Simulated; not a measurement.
# Pb2Se2, a composed functional: a self-consistent calculation at fixed positions

Program: an electronic-structure code (development build), plane waves with its own PAW datasets. The cell is strained, with displaced atoms. It was generated, and needn't be a real material.

## Input

Lengths are in Å, energies in eV and positions fractional. Keys for the starting density, mixing and convergence are left out.

```yaml
crystal:
  lattice:
    - [-2.946567, 0.015315, 3.028118]
    - [2.965004, -0.13278, 3.046556]
    - [-0.148095, 5.98539, -0.117466]
  atoms:
    - { symbol: Pb, position: [0.021493, 0.040012, 0.016997] }
    - { symbol: Pb, position: [0.423305, 0.520271, 0.533908] }
    - { symbol: Se, position: [0.941874, 0.001354, 0.494146] }
    - { symbol: Se, position: [0.443274, 0.521163, 0.003106] }
kpoints:
  mp_grid: { grid: [4, 4, 3], shift: [0.0, 0.0, 0.5] }
magnetization:
  spin_polarized: false
scf:
  occupations: { method: fermi_dirac, width: 0.0111 }
  lower_state_search: "off"
hamiltonian:
  pseudopotentials: { kind: paw }
  xc: { exchange: r2scan, correlation: pbe }
basis:
  ecutwfc: 500
```

## Result

- Free energy: -34795.7611 eV per cell, -8698.9403 eV per atom (its zero depends on the PAW datasets)
- Energy extrapolated to zero smearing: -34795.7611 eV per cell
- Valence electrons: 60
- k-points at the start of the run: 26
- Spin: not polarised

Electrons near each atom are the smooth valence density's integral over a sphere (radii in Å: Pb 1.40, Se 1.40). The spheres may overlap, only waves up to 11 Å⁻¹ are summed, and the values aren't ionic charges.

| Atom | Electrons |
|---|---|
| Pb 1 | 11.94 |
| Pb 2 | 11.89 |
| Se 3 | 15.11 |
| Se 4 | 15.15 |

Long-wave Fourier components of the smooth valence density, as its integral over the cell times exp(-iG·r), in electrons:

| h k l | d, Å | Re | Im |
|---|---|---|---|
| 0 0 1 | 5.976 | 0.19 | 0.39 |
| 0 1 0 | 4.243 | -0.11 | 0.42 |
| 1 0 0 | 4.223 | 1.01 | -5.71 |
| 0 1 -1 | 3.567 | -6.83 | 1.40 |
| 1 0 1 | 3.463 | -5.71 | -8.34 |
| 1 0 -1 | 3.435 | -7.28 | -2.99 |
| 0 1 1 | 3.362 | -7.66 | -4.21 |
| 1 1 0 | 3.036 | 35.2 | 6.12 |
| 0 0 2 | 2.988 | 35.9 | -4.21 |
| 1 -1 0 | 2.953 | 33.0 | 14.1 |
| 1 1 -1 | 2.750 | 1.03 | -6.26 |
| 1 -1 1 | 2.701 | 0.25 | -1.89 |
| 1 1 1 | 2.665 | -0.14 | -5.79 |
| 1 -1 -1 | 2.597 | 1.18 | -1.67 |

This state isn't known to be the ground state.
